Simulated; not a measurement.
# Co3S2Sn2, r2SCAN: a self-consistent calculation at fixed positions

Program: an electronic-structure code (development build), plane waves with its own PAW datasets. The cell is strained, with displaced atoms. It was generated, and needn't be a real material.

## Input

Lengths are in Å, energies in eV and positions fractional. Keys for the starting density, mixing and convergence are left out.

```yaml
crystal:
  lattice:
    - [2.643305, 4.88556, 0.068735]
    - [-2.819474, 4.987272, -0.098364]
    - [0.195206, -3.304913, 4.403207]
  atoms:
    - { symbol: Co, position: [0.034719, 0.949551, 0.476778] }
    - { symbol: Co, position: [0.469599, 0.021412, 0.487871] }
    - { symbol: Co, position: [0.984207, 0.48973, 0.480587] }
    - { symbol: S, position: [0.269665, 0.268528, 0.85469] }
    - { symbol: S, position: [0.681549, 0.734771, 0.148177] }
    - { symbol: Sn, position: [0.515457, 0.518756, 0.544668] }
    - { symbol: Sn, position: [0.00198, 0.006944, 0.991196] }
kpoints:
  mp_grid: { grid: [4, 4, 4], shift: [0.0, 0.5, 0.0] }
magnetization:
  spin_polarized: true
scf:
  occupations: { method: cold, width: 0.1239 }
hamiltonian:
  pseudopotentials: { kind: paw }
  xc: r2scan
basis:
  ecutwfc: 500
```

## Result

- Free energy: -29284.5341 eV per cell, -4183.5049 eV per atom (its zero depends on the PAW datasets)
- Energy extrapolated to zero smearing: -29284.5360 eV per cell
- Valence electrons: 91
- k-points at the start of the run: 32
- Spin: collinear
- Total spin moment of the cell: about 3.4 μB

Electrons near each atom are the smooth valence density's integral over a sphere (radii in Å: Co 1.39, S 1.32, Sn 1.40). The spheres may overlap, only waves up to 11 Å⁻¹ are summed, and the values aren't ionic charges. The spin moments are the program's own, from other spheres that don't overlap.

| Atom | Electrons | Spin moment, μB |
|---|---|---|
| Co 1 | 16.85 | 1.07 |
| Co 2 | 17.06 | 1.35 |
| Co 3 | 16.68 | 1.37 |
| S 4 | 5.47 | -0.02 |
| S 5 | 5.61 | -0.01 |
| Sn 6 | 12.23 | -0.04 |
| Sn 7 | 12.23 | -0.02 |

Long-wave Fourier components of the smooth valence density, as its integral over the cell times exp(-iG·r), in electrons:

| h k l | d, Å | Re | Im |
|---|---|---|---|
| 1 1 -1 | 4.627 | 12.5 | -1.18 |
| 1 0 0 | 4.500 | 12.4 | -4.01 |
| 0 1 0 | 4.467 | 13.0 | 2.44 |
| 0 0 1 | 4.387 | -38.2 | -1.60 |
| 0 1 -1 | 4.013 | -0.40 | 0.35 |
| 1 1 0 | 3.939 | -1.25 | -5.32 |
| 1 0 -1 | 3.736 | -0.55 | 6.91 |
| 1 2 -1 | 2.863 | 8.15 | -7.48 |
| 2 1 -1 | 2.772 | 7.68 | 3.02 |
| 1 0 1 | 2.762 | 5.03 | -0.58 |
| 1 1 -2 | 2.743 | 5.00 | 1.60 |
| 1 -1 0 | 2.726 | 6.03 | -9.32 |
| 0 1 1 | 2.653 | 6.16 | -5.19 |
| 1 2 -2 | 2.438 | 13.8 | 1.25 |

This state isn't known to be the ground state.
